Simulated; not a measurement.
# Y2, a composed functional: a self-consistent calculation at fixed positions

Program: an electronic-structure code (development build), plane waves with its own PAW datasets. The system is an isolated atom, molecule or cluster in a periodic box.

## Input

Lengths are in Å, energies in eV and positions fractional. Keys for the starting density, mixing and convergence are left out.

```yaml
crystal:
  lattice:
    - [15.567236, 0.0, 0.0]
    - [0.0, 11.832892, 0.0]
    - [0.0, 0.0, 10.815944]
  atoms:
    - { symbol: "Y", position: [0.45596, 0.193549, 0.914152] }
    - { symbol: "Y", position: [0.751595, 0.206588, 0.992716] }
kpoints:
  mp_grid: { grid: [1, 1, 1], shift: [0.0, 0.0, 0.0] }
magnetization:
  spin_polarized: false
scf:
  occupations: { method: fermi_dirac }
  lower_state_search: "off"
hamiltonian:
  pseudopotentials: { kind: paw }
  xc: { exchange: r2scan, correlation: pbe }
basis:
  ecutwfc: 500
```

## Result

- Free energy: -7709.1615 eV per cell, -3854.5807 eV per atom (its zero depends on the PAW datasets)
- Energy extrapolated to zero smearing: -7709.0519 eV per cell
- Valence electrons: 22
- k-points at the start of the run: 1
- Spin: not polarised

Electrons near each atom are the smooth valence density's integral over a sphere (radii in Å: Y 1.40). The spheres may overlap, only waves up to 11 Å⁻¹ are summed, and the values aren't ionic charges.

| Atom | Electrons |
|---|---|
| Y 1 | 8.61 |
| Y 2 | 8.61 |

Long-wave Fourier components of the smooth valence density, as its integral over the cell times exp(-iG·r), in electrons:

| h k l | d, Å | Re | Im |
|---|---|---|---|
| 1 0 0 | 15.567 | -10.1 | 7.69 |
| 0 1 0 | 11.833 | 6.30 | -19.4 |
| 0 0 1 | 10.816 | 18.7 | 5.64 |
| 1 1 0 | 9.420 | 3.72 | 10.6 |
| 1 -1 0 | 9.420 | -10.3 | -7.10 |
| 1 0 1 | 8.883 | -7.09 | 2.67 |
| 1 0 -1 | 8.883 | -8.85 | 12.2 |
| 0 1 1 | 7.983 | 10.3 | -14.9 |
| 0 1 -1 | 7.983 | 0.39 | -18.5 |
| 2 0 0 | 7.784 | -1.37 | 5.02 |
| 1 1 1 | 7.104 | 0.29 | 6.45 |
| 1 1 -1 | 7.104 | 8.09 | 11.1 |
| 1 -1 1 | 7.104 | -4.88 | -6.11 |
| 1 -1 -1 | 7.104 | -13.9 | -4.50 |

This state isn't known to be the ground state.
